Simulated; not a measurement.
# Zn2Cr4S8, a composed functional: a self-consistent calculation at fixed positions

Program: an electronic-structure code (development build), plane waves with its own PAW datasets. The cell is disordered. It was generated, and needn't be a real material.

## Input

Lengths are in Å, energies in eV and positions fractional. Keys for the starting density, mixing and convergence are left out.

```yaml
crystal:
  lattice:
    - [6.296028, 0.180986, -1.10553]
    - [-0.488832, 7.06859, 0.171145]
    - [-0.646456, 0.233719, 5.905682]
  atoms:
    - { symbol: Zn, position: [0.402425, 0.130572, 0.909247] }
    - { symbol: Zn, position: [0.448773, 0.52132, 0.972843] }
    - { symbol: Cr, position: [0.050356, 0.906574, 0.609344] }
    - { symbol: Cr, position: [0.23668, 0.884817, 0.213202] }
    - { symbol: Cr, position: [0.60284, 0.898516, 0.670956] }
    - { symbol: Cr, position: [0.334265, 0.275437, 0.31596] }
    - { symbol: S, position: [0.105802, 0.351912, 0.660023] }
    - { symbol: S, position: [0.762662, 0.187784, 0.443543] }
    - { symbol: S, position: [0.345502, 0.594368, 0.527051] }
    - { symbol: S, position: [0.869681, 0.092264, 0.031962] }
    - { symbol: S, position: [0.926107, 0.680403, 0.933804] }
    - { symbol: S, position: [0.637908, 0.835061, 0.156182] }
    - { symbol: S, position: [0.737053, 0.554004, 0.555471] }
    - { symbol: S, position: [0.911149, 0.462334, 0.257763] }
kpoints:
  mp_grid: { grid: [3, 3, 3], shift: [0.0, 0.0, 0.5] }
magnetization:
  spin_polarized: false
scf:
  occupations: { method: gaussian, width: 0.0754 }
  lower_state_search: "off"
hamiltonian:
  pseudopotentials: { kind: paw }
  xc: { exchange: r2scan, correlation: pbe }
basis:
  ecutwfc: 500
```

## Result

- Free energy: -27409.8081 eV per cell, -1957.8434 eV per atom (its zero depends on the PAW datasets)
- Energy extrapolated to zero smearing: -27409.7938 eV per cell
- Valence electrons: 128
- k-points at the start of the run: 14
- Spin: not polarised

Electrons near each atom are the smooth valence density's integral over a sphere (radii in Å: Zn 1.40, Cr 1.40, S 1.32). The spheres may overlap, only waves up to 11 Å⁻¹ are summed, and the values aren't ionic charges.

| Atom | Electrons |
|---|---|
| Zn 1 | 11.07 |
| Zn 2 | 10.97 |
| Cr 3 | 12.68 |
| Cr 4 | 12.86 |
| Cr 5 | 12.83 |
| Cr 6 | 12.73 |
| S 7 | 5.23 |
| S 8 | 5.22 |
| S 9 | 5.30 |
| S 10 | 5.10 |
| S 11 | 5.27 |
| S 12 | 5.19 |
| S 13 | 5.18 |
| S 14 | 5.24 |

Long-wave Fourier components of the smooth valence density, as its integral over the cell times exp(-iG·r), in electrons:

| h k l | d, Å | Re | Im |
|---|---|---|---|
| 0 1 0 | 7.067 | 14.7 | 4.64 |
| 1 0 0 | 6.141 | -12.7 | -14.4 |
| 0 0 1 | 5.701 | -2.59 | -0.06 |
| 1 0 -1 | 4.906 | 0.27 | -2.88 |
| 1 -1 0 | 4.695 | 11.7 | -7.98 |
| 1 1 0 | 4.579 | -4.53 | 4.01 |
| 0 1 1 | 4.576 | -11.6 | 3.98 |
| 0 1 -1 | 4.311 | 5.16 | -7.56 |
| 1 -1 -1 | 4.175 | 11.0 | -8.17 |
| 1 1 -1 | 3.900 | 4.67 | 7.33 |
| 1 0 1 | 3.701 | -24.6 | -4.91 |
| 0 2 0 | 3.534 | 7.72 | 15.7 |
| 1 1 1 | 3.312 | -5.99 | -5.68 |
| 1 -1 1 | 3.246 | -7.83 | -1.22 |

This state isn't known to be the ground state.
